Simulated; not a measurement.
# Ti8Na8S16, PBE: a self-consistent calculation at fixed positions

Program: an electronic-structure code (development build), plane waves with its own PAW datasets. The cell is disordered. It was generated, and needn't be a real material.

## Input

Lengths are in Å, energies in eV and positions fractional. Keys for the starting density, mixing and convergence are left out.

```yaml
crystal:
  lattice:
    - [7.941028, -0.186714, -0.140625]
    - [0.408738, 8.714147, -1.449768]
    - [-1.337934, 0.947126, 8.744167]
  atoms:
    - { symbol: Ti, position: [0.68594, 0.762549, 0.163968] }
    - { symbol: Ti, position: [0.266111, 0.697546, 0.125245] }
    - { symbol: Ti, position: [0.819646, 0.502567, 0.359642] }
    - { symbol: Ti, position: [0.108269, 0.548749, 0.618279] }
    - { symbol: Ti, position: [0.165102, 0.077712, 0.22512] }
    - { symbol: Ti, position: [0.794142, 0.952463, 0.854566] }
    - { symbol: Ti, position: [0.834617, 0.811293, 0.548131] }
    - { symbol: Ti, position: [0.24137, 0.211385, 0.546782] }
    - { symbol: Na, position: [0.581115, 0.439845, 0.061069] }
    - { symbol: Na, position: [0.428123, 0.825174, 0.880199] }
    - { symbol: Na, position: [0.174375, 0.093324, 0.840876] }
    - { symbol: Na, position: [0.594872, 0.327331, 0.53978] }
    - { symbol: Na, position: [0.195472, 0.871656, 0.502787] }
    - { symbol: Na, position: [0.186545, 0.441165, 0.307248] }
    - { symbol: Na, position: [0.91543, 0.638736, 0.947093] }
    - { symbol: Na, position: [0.961155, 0.306374, 0.019545] }
    - { symbol: S, position: [0.632344, 0.038138, 0.445985] }
    - { symbol: S, position: [0.721413, 0.585816, 0.675909] }
    - { symbol: S, position: [0.49391, 0.081883, 0.054734] }
    - { symbol: S, position: [0.850817, 0.123463, 0.634502] }
    - { symbol: S, position: [0.087408, 0.80399, 0.783605] }
    - { symbol: S, position: [0.90631, 0.957614, 0.321979] }
    - { symbol: S, position: [0.839729, 0.206046, 0.392018] }
    - { symbol: S, position: [0.895288, 0.376243, 0.726021] }
    - { symbol: S, position: [0.445343, 0.272561, 0.810312] }
    - { symbol: S, position: [0.304338, 0.279546, 0.079534] }
    - { symbol: S, position: [0.470246, 0.832691, 0.353075] }
    - { symbol: S, position: [0.513561, 0.051767, 0.680691] }
    - { symbol: S, position: [0.442347, 0.552785, 0.69478] }
    - { symbol: S, position: [0.784505, 0.095574, 0.123013] }
    - { symbol: S, position: [0.494264, 0.572088, 0.364921] }
    - { symbol: S, position: [0.521157, 0.79051, 0.606895] }
kpoints:
  mp_grid: { grid: [3, 2, 2], shift: [0.0, 0.0, 0.0] }
magnetization:
  spin_polarized: false
scf:
  occupations: { method: cold, width: 0.0293 }
  lower_state_search: "off"
hamiltonian:
  pseudopotentials: { kind: paw }
  xc: pbe
basis:
  ecutwfc: 420
```

## Result

- Free energy: -46314.1338 eV per cell, -1447.3167 eV per atom (its zero depends on the PAW datasets)
- Energy extrapolated to zero smearing: -46314.1331 eV per cell
- Valence electrons: 264
- k-points at the start of the run: 8
- Spin: not polarised

Electrons near each atom are the smooth valence density's integral over a sphere (radii in Å: Ti 1.40, Na 1.40, S 1.32). The spheres may overlap, only waves up to 11 Å⁻¹ are summed, and the values aren't ionic charges.

| Atom | Electrons |
|---|---|
| Ti 1 | 10.57 |
| Ti 2 | 10.50 |
| Ti 3 | 10.60 |
| Ti 4 | 10.63 |
| Ti 5 | 10.56 |
| Ti 6 | 10.62 |
| Ti 7 | 10.79 |
| Ti 8 | 10.58 |
| Na 9 | 8.37 |
| Na 10 | 8.50 |
| Na 11 | 8.44 |
| Na 12 | 8.56 |
| Na 13 | 8.45 |
| Na 14 | 8.49 |
| Na 15 | 8.45 |
| Na 16 | 8.42 |
| S 17 | 5.53 |
| S 18 | 5.45 |
| S 19 | 5.30 |
| S 20 | 5.49 |
| S 21 | 5.34 |
| S 22 | 5.49 |
| S 23 | 5.48 |
| S 24 | 5.38 |
| S 25 | 5.29 |
| S 26 | 5.34 |
| S 27 | 5.52 |
| S 28 | 5.44 |
| S 29 | 5.33 |
| S 30 | 5.42 |
| S 31 | 5.34 |
| S 32 | 5.53 |

Long-wave Fourier components of the smooth valence density, as its integral over the cell times exp(-iG·r), in electrons:

| h k l | d, Å | Re | Im |
|---|---|---|---|
| 0 1 0 | 8.825 | 7.14 | 7.66 |
| 0 0 1 | 8.751 | -15.9 | 2.96 |
| 1 0 0 | 7.828 | 3.57 | 7.66 |
| 0 1 -1 | 6.408 | 5.85 | -6.67 |
| 1 0 -1 | 6.396 | -1.06 | -4.03 |
| 0 1 1 | 6.036 | 3.33 | 8.38 |
| 1 1 0 | 5.901 | -11.4 | -7.78 |
| 1 -1 0 | 5.811 | 10.6 | 3.56 |
| 1 0 1 | 5.399 | -4.66 | -1.68 |
| 1 1 -1 | 5.323 | 14.6 | -1.09 |
| 1 -1 -1 | 5.046 | -10.4 | 11.9 |
| 1 -1 1 | 4.660 | 9.47 | -0.24 |
| 1 1 1 | 4.552 | -12.6 | -12.4 |
| 0 2 0 | 4.412 | -1.95 | 0.47 |

This state isn't known to be the ground state.
